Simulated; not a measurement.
# Sb2Pd4Mn2, PBEsol: a self-consistent calculation at fixed positions

Program: an electronic-structure code (development build), plane waves with its own PAW datasets. The cell is a crystal's, with a point defect. It was generated, and needn't be a real material.

## Input

Lengths are in Å, energies in eV and positions fractional. Keys for the starting density, mixing and convergence are left out.

```yaml
crystal:
  lattice:
    - [-3.226206, 0.022022, 3.145119]
    - [3.247974, 0.00117, 3.166887]
    - [-0.020852, 6.379409, 0.023192]
  atoms:
    - { symbol: Sb, position: [0.966979, 0.957614, 0.017206] }
    - { symbol: Pd, position: [0.50619, 0.465313, 0.539202] }
    - { symbol: Mn, position: [0.024193, 0.041847, 0.472693] }
    - { symbol: Mn, position: [0.50018, 0.480539, 0.044778] }
    - { symbol: Sb, position: [0.952168, 0.515914, 0.251571] }
    - { symbol: Pd, position: [0.518143, 0.005214, 0.755234] }
    - { symbol: Pd, position: [0.006686, 0.484991, 0.775003] }
    - { symbol: Pd, position: [0.47197, 0.991168, 0.227829] }
kpoints:
  mp_grid: { grid: [4, 4, 3], shift: [0.0, 0.5, 0.0] }
magnetization:
  spin_polarized: false
scf:
  occupations: { method: fermi_dirac }
  lower_state_search: "off"
hamiltonian:
  pseudopotentials: { kind: paw }
  xc: pbesol
basis:
  ecutwfc: 420
```

## Result

- Free energy: -48176.5223 eV per cell, -6022.0653 eV per atom (its zero depends on the PAW datasets)
- Energy extrapolated to zero smearing: -48176.2927 eV per cell
- Valence electrons: 132
- k-points at the start of the run: 24
- Spin: not polarised

Electrons near each atom are the smooth valence density's integral over a sphere (radii in Å: Sb 1.40, Pd 1.40, Mn 1.40). The spheres may overlap, only waves up to 11 Å⁻¹ are summed, and the values aren't ionic charges.

| Atom | Electrons |
|---|---|
| Sb 1 | 13.41 |
| Pd 2 | 17.30 |
| Mn 3 | 14.33 |
| Mn 4 | 14.56 |
| Sb 5 | 13.47 |
| Pd 6 | 17.30 |
| Pd 7 | 17.31 |
| Pd 8 | 17.49 |

Long-wave Fourier components of the smooth valence density, as the integral over the cell of the density times exp(-iG·r), in electrons:

| h k l | d, Å | Re | Im |
|---|---|---|---|
| 0 0 1 | 6.379 | 2.03 | -0.39 |
| 0 1 0 | 4.535 | -0.40 | -4.89 |
| 1 0 0 | 4.504 | -7.05 | 2.95 |
| 0 1 1 | 3.697 | 4.20 | 1.28 |
| 1 0 1 | 3.696 | -0.21 | 2.98 |
| 0 1 -1 | 3.695 | -2.82 | 12.7 |
| 1 0 -1 | 3.663 | 0.63 | 2.94 |
| 1 -1 0 | 3.237 | -2.51 | -6.32 |
| 0 0 2 | 3.190 | -5.74 | -8.48 |
| 1 1 0 | 3.156 | -4.34 | -0.17 |
| 1 -1 1 | 2.894 | -12.6 | -6.10 |
| 1 -1 -1 | 2.879 | 0.70 | 6.18 |
| 1 1 1 | 2.837 | -11.9 | 1.17 |
| 1 1 -1 | 2.820 | -0.42 | 12.1 |

This state isn't known to be the ground state. Spin polarisation was switched off, and a magnetic state may lie much lower.
